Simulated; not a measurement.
# Tl3Se3As, r2SCAN0: a self-consistent calculation at fixed positions

Program: an electronic-structure code (development build), plane waves with its own PAW datasets. The cell is strained, with displaced atoms. It was generated, and needn't be a real material.

## Input

Lengths are in Å, energies in eV and positions fractional. Keys for the starting density, mixing and convergence are left out.

```yaml
crystal:
  lattice:
    - [4.671945, 2.734686, 2.298276]
    - [-4.931389, 3.004617, 2.514484]
    - [0.104046, -5.67277, 2.326201]
  atoms:
    - { symbol: Tl, position: [0.215029, 0.208356, 0.584878] }
    - { symbol: Tl, position: [0.589301, 0.200672, 0.213525] }
    - { symbol: Tl, position: [0.228881, 0.606521, 0.225016] }
    - { symbol: Se, position: [0.644111, 0.656871, 0.037402] }
    - { symbol: Se, position: [0.047295, 0.665372, 0.640666] }
    - { symbol: Se, position: [0.663835, 0.014485, 0.66073] }
    - { symbol: As, position: [0.731534, 0.743155, 0.756236] }
kpoints:
  mp_grid: { grid: [2, 2, 2], shift: [0, 0, 0] }
magnetization:
  spin_polarized: false
scf:
  occupations: { method: gaussian, width: 0.2236 }
hamiltonian:
  pseudopotentials: { kind: paw }
  xc: r2scan0
basis:
  ecutwfc: 500
```

## Result

The hybrid ran on the mesh above. Its free energy and density were then corrected to a 4×3×4 mesh, by adding the change that an r2SCAN run showed between the two meshes.

- Free energy: -55663.4275 eV per cell, -7951.9182 eV per atom (its zero depends on the PAW datasets)
- Valence electrons: 102
- k-points at the start of the run: 8
- Spin: not polarised

Electrons near each atom are the smooth valence density's integral over a sphere (radii in Å: Tl 1.40, Se 1.40, As 1.40). The spheres may overlap, only waves up to 11 Å⁻¹ are summed, and the values aren't ionic charges.

| Atom | Electrons |
|---|---|
| Tl 1 | 11.18 |
| Tl 2 | 11.16 |
| Tl 3 | 11.21 |
| Se 4 | 15.26 |
| Se 5 | 15.10 |
| Se 6 | 15.36 |
| As 7 | 14.87 |

Long-wave Fourier components of the smooth valence density, as the integral over the cell of the density times exp(-iG·r), in electrons:

| h k l | d, Å | Re | Im |
|---|---|---|---|
| 0 1 0 | 5.612 | -3.83 | 22.1 |
| 0 0 1 | 5.428 | -7.22 | 17.3 |
| 1 0 0 | 5.297 | -9.01 | 16.8 |
| 0 1 -1 | 5.014 | 3.23 | -1.61 |
| 1 -1 0 | 4.793 | 3.15 | 3.86 |
| 1 0 -1 | 4.778 | 0.05 | 2.59 |
| 1 1 -1 | 3.688 | 10.5 | 8.28 |
| 1 -1 1 | 3.596 | 10.2 | 12.3 |
| 1 -1 -1 | 3.589 | 13.9 | -10.3 |
| 1 1 0 | 3.310 | -22.8 | 19.3 |
| 0 1 1 | 3.304 | -24.5 | 20.3 |
| 1 0 1 | 3.238 | -27.1 | 21.9 |
| 0 2 -1 | 3.027 | -1.56 | 1.27 |
| 1 -2 0 | 2.950 | -2.96 | -1.11 |

This state isn't known to be the ground state.
